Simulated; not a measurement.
# ZrRh2Ge2, r2SCAN: a self-consistent calculation at fixed positions

Program: an electronic-structure code (development build), plane waves with its own PAW datasets. The cell is a known structure type with other elements put in, then strained and with its atoms displaced. It was generated, and needn't be a real material.

## Input

Lengths are in Å, energies in eV and positions fractional. Keys for the starting density, mixing and convergence are left out.

```yaml
crystal:
  lattice:
    - [-0.051079, 4.039868, -0.070101]
    - [3.856703, -0.051079, 0.01588]
    - [1.883018, 2.081774, -4.85253]
  atoms:
    - { symbol: Zr, position: [0.990867, 0.041358, 0.993564] }
    - { symbol: Rh, position: [0.681305, 0.250838, 0.517506] }
    - { symbol: Rh, position: [0.265341, 0.744953, 0.486639] }
    - { symbol: Ge, position: [0.382339, 0.364786, 0.260244] }
    - { symbol: Ge, position: [0.62407, 0.571836, 0.788801] }
kpoints:
  mp_grid: { grid: [5, 5, 4], shift: [0.0, 0.0, 0.0] }
magnetization:
  spin_polarized: false
scf:
  occupations: { method: fermi_dirac }
  lower_state_search: "off"
hamiltonian:
  pseudopotentials: { kind: paw }
  xc: r2scan
basis:
  ecutwfc: 500
```

## Result

- Free energy: -25633.0461 eV per cell, -5126.6092 eV per atom (its zero depends on the PAW datasets)
- Energy extrapolated to zero smearing: -25633.0074 eV per cell
- Valence electrons: 74
- k-points at the start of the run: 51
- Spin: not polarised

Electrons near each atom are the smooth valence density's integral over a sphere (radii in Å: Zr 1.40, Rh 1.40, Ge 1.40). The spheres may overlap, only waves up to 11 Å⁻¹ are summed, and the values aren't ionic charges.

| Atom | Electrons |
|---|---|
| Zr 1 | 9.94 |
| Rh 2 | 16.96 |
| Rh 3 | 16.92 |
| Ge 4 | 14.28 |
| Ge 5 | 13.85 |

Long-wave Fourier components of the smooth valence density, as its integral over the cell times exp(-iG·r), in electrons:

| h k l | d, Å | Re | Im |
|---|---|---|---|
| 0 0 1 | 4.823 | -17.2 | 0.39 |
| 1 0 1 | 3.772 | -4.57 | 4.20 |
| 1 0 0 | 3.678 | -14.8 | -0.36 |
| 0 1 0 | 3.590 | -10.3 | -5.20 |
| 0 1 1 | 3.571 | -4.60 | -2.22 |
| 1 -1 0 | 2.825 | 3.92 | -5.40 |
| 1 1 1 | 2.753 | 4.09 | -3.73 |
| 1 0 2 | 2.559 | 13.3 | -2.85 |
| 0 1 -1 | 2.479 | 11.5 | 1.77 |
| 1 0 -1 | 2.473 | 21.2 | 2.63 |
| 1 -1 1 | 2.470 | 24.7 | 2.85 |
| 0 1 2 | 2.460 | 12.1 | -2.02 |
| 0 0 2 | 2.412 | 5.33 | 5.01 |
| 1 1 2 | 2.410 | 21.6 | 2.10 |

This state isn't known to be the ground state.
